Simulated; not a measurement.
# LuSn2C4Br, BLYP: a self-consistent calculation at fixed positions

Program: an electronic-structure code (development build), plane waves with its own PAW datasets. The cell is a known structure type with other elements put in, at an estimated volume. It was generated, and needn't be a real material.

## Input

Lengths are in Å, energies in eV and positions fractional. Keys for the starting density, mixing and convergence are left out.

```yaml
crystal:
  lattice:
    - [3.720944, 0.0, 0.0]
    - [0.0, 3.720944, 0.0]
    - [0.0, 0.0, 8.835401]
  atoms:
    - { symbol: Lu, position: [0.0, 0.0, 0.0] }
    - { symbol: Sn, position: [0.5, 0.5, 0.7293] }
    - { symbol: Sn, position: [0.5, 0.5, 0.2707] }
    - { symbol: C, position: [0.5, 0.0, 0.854] }
    - { symbol: C, position: [0.0, 0.5, 0.854] }
    - { symbol: C, position: [0.5, 0.0, 0.146] }
    - { symbol: C, position: [0.0, 0.5, 0.146] }
    - { symbol: Br, position: [0.0, 0.0, 0.5] }
kpoints:
  mp_grid: { grid: [5, 5, 2], shift: [0.0, 0.0, 0.0] }
magnetization:
  spin_polarized: false
scf:
  occupations: { method: fermi_dirac, width: 0.035 }
  lower_state_search: "off"
hamiltonian:
  pseudopotentials: { kind: paw }
  xc: blyp
basis:
  ecutwfc: 420
```

## Result

- Free energy: -30625.6993 eV per cell, -3828.2124 eV per atom (its zero depends on the PAW datasets)
- Energy extrapolated to zero smearing: -30625.6810 eV per cell
- Valence electrons: 76
- k-points at the start of the run: 12
- Spin: not polarised

Electrons near each atom are the smooth valence density's integral over a sphere (radii in Å: Lu 1.40, Sn 1.40, C 1.06, Br 1.40). The spheres may overlap, only waves up to 11 Å⁻¹ are summed, and the values aren't ionic charges.

| Atom | Electrons |
|---|---|
| Lu 1 | 23.63 |
| Sn 2 | 12.53 |
| Sn 3 | 12.53 |
| C 4 | 3.72 |
| C 5 | 3.72 |
| C 6 | 3.72 |
| C 7 | 3.72 |
| Br 8 | 6.06 |

Long-wave Fourier components of the smooth valence density, as its integral over the cell times exp(-iG·r), in electrons:

| h k l | d, Å | Re | Im |
|---|---|---|---|
| 0 0 1 | 8.835 | 23.2 | 0.00 |
| 0 0 2 | 4.418 | 1.68 | 0.00 |
| 0 1 0 | 3.721 | 4.28 | 0.00 |
| 1 0 0 | 3.721 | 4.28 | 0.00 |
| 0 1 1 | 3.429 | 17.3 | 0.00 |
| 0 1 -1 | 3.429 | 17.3 | 0.00 |
| 1 0 1 | 3.429 | 17.3 | 0.00 |
| 1 0 -1 | 3.429 | 17.3 | 0.00 |
| 0 0 3 | 2.945 | 11.8 | 0.00 |
| 0 1 2 | 2.846 | 34.3 | 0.00 |
| 0 1 -2 | 2.846 | 34.3 | 0.00 |
| 1 0 2 | 2.846 | 34.3 | 0.00 |
| 1 0 -2 | 2.846 | 34.3 | 0.00 |
| 1 1 0 | 2.631 | 24.2 | 0.00 |

This state isn't known to be the ground state.
